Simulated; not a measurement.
# Mg2Sn2Sr, PBE: a self-consistent calculation at fixed positions

Program: an electronic-structure code (development build), plane waves with its own PAW datasets. The cell is a known structure type with other elements put in, then strained and with its atoms displaced. It was generated, and needn't be a real material.

## Input

Lengths are in Å, energies in eV and positions fractional. Keys for the starting density, mixing and convergence are left out.

```yaml
crystal:
  lattice:
    - [4.713247, -0.032689, -0.020037]
    - [-2.384933, 4.227677, -0.0091]
    - [-0.033381, -0.036778, 7.853843]
  atoms:
    - { symbol: Mg, position: [0.32748, 0.674263, 0.638575] }
    - { symbol: Mg, position: [0.638581, 0.331313, 0.372862] }
    - { symbol: Sn, position: [0.342251, 0.676361, 0.26417] }
    - { symbol: Sn, position: [0.648368, 0.326232, 0.74365] }
    - { symbol: Sr, position: [0.003649, 0.988721, 0.000111] }
kpoints:
  mp_grid: { grid: [5, 4, 3], shift: [0.5, 0.5, 0.5] }
magnetization:
  spin_polarized: false
scf:
  occupations: { method: fermi_dirac }
  lower_state_search: "off"
hamiltonian:
  pseudopotentials: { kind: paw }
  xc: pbe
basis:
  ecutwfc: 420
```

## Result

- Free energy: -19441.5526 eV per cell, -3888.3105 eV per atom (its zero depends on the PAW datasets)
- Energy extrapolated to zero smearing: -19441.4754 eV per cell
- Valence electrons: 58
- k-points at the start of the run: 30
- Spin: not polarised

Electrons near each atom are the smooth valence density's integral over a sphere (radii in Å: Mg 1.40, Sn 1.40, Sr 1.40). The spheres may overlap, only waves up to 11 Å⁻¹ are summed, and the values aren't ionic charges.

| Atom | Electrons |
|---|---|
| Mg 1 | 8.89 |
| Mg 2 | 8.89 |
| Sn 3 | 12.31 |
| Sn 4 | 12.32 |
| Sr 5 | 8.00 |

Long-wave Fourier components of the smooth valence density, as its integral over the cell times exp(-iG·r), in electrons:

| h k l | d, Å | Re | Im |
|---|---|---|---|
| 0 0 1 | 7.853 | -5.53 | 0.49 |
| 0 1 0 | 4.211 | -10.7 | 0.66 |
| 1 -1 0 | 4.137 | -10.9 | -1.89 |
| 1 0 0 | 4.089 | -14.4 | -1.44 |
| 0 0 2 | 3.927 | -15.3 | 1.07 |
| 0 1 -1 | 3.726 | 4.10 | 0.42 |
| 0 1 1 | 3.697 | 18.1 | 0.10 |
| 1 -1 -1 | 3.665 | 4.08 | 0.84 |
| 1 -1 1 | 3.656 | 17.6 | -0.79 |
| 1 0 -1 | 3.645 | 18.2 | 0.22 |
| 1 0 1 | 3.609 | 5.84 | 0.86 |
| 0 1 -2 | 2.885 | 1.75 | 0.06 |
| 0 1 2 | 2.859 | 22.2 | -1.15 |
| 1 -1 -2 | 2.852 | 2.02 | -1.86 |

This state isn't known to be the ground state.
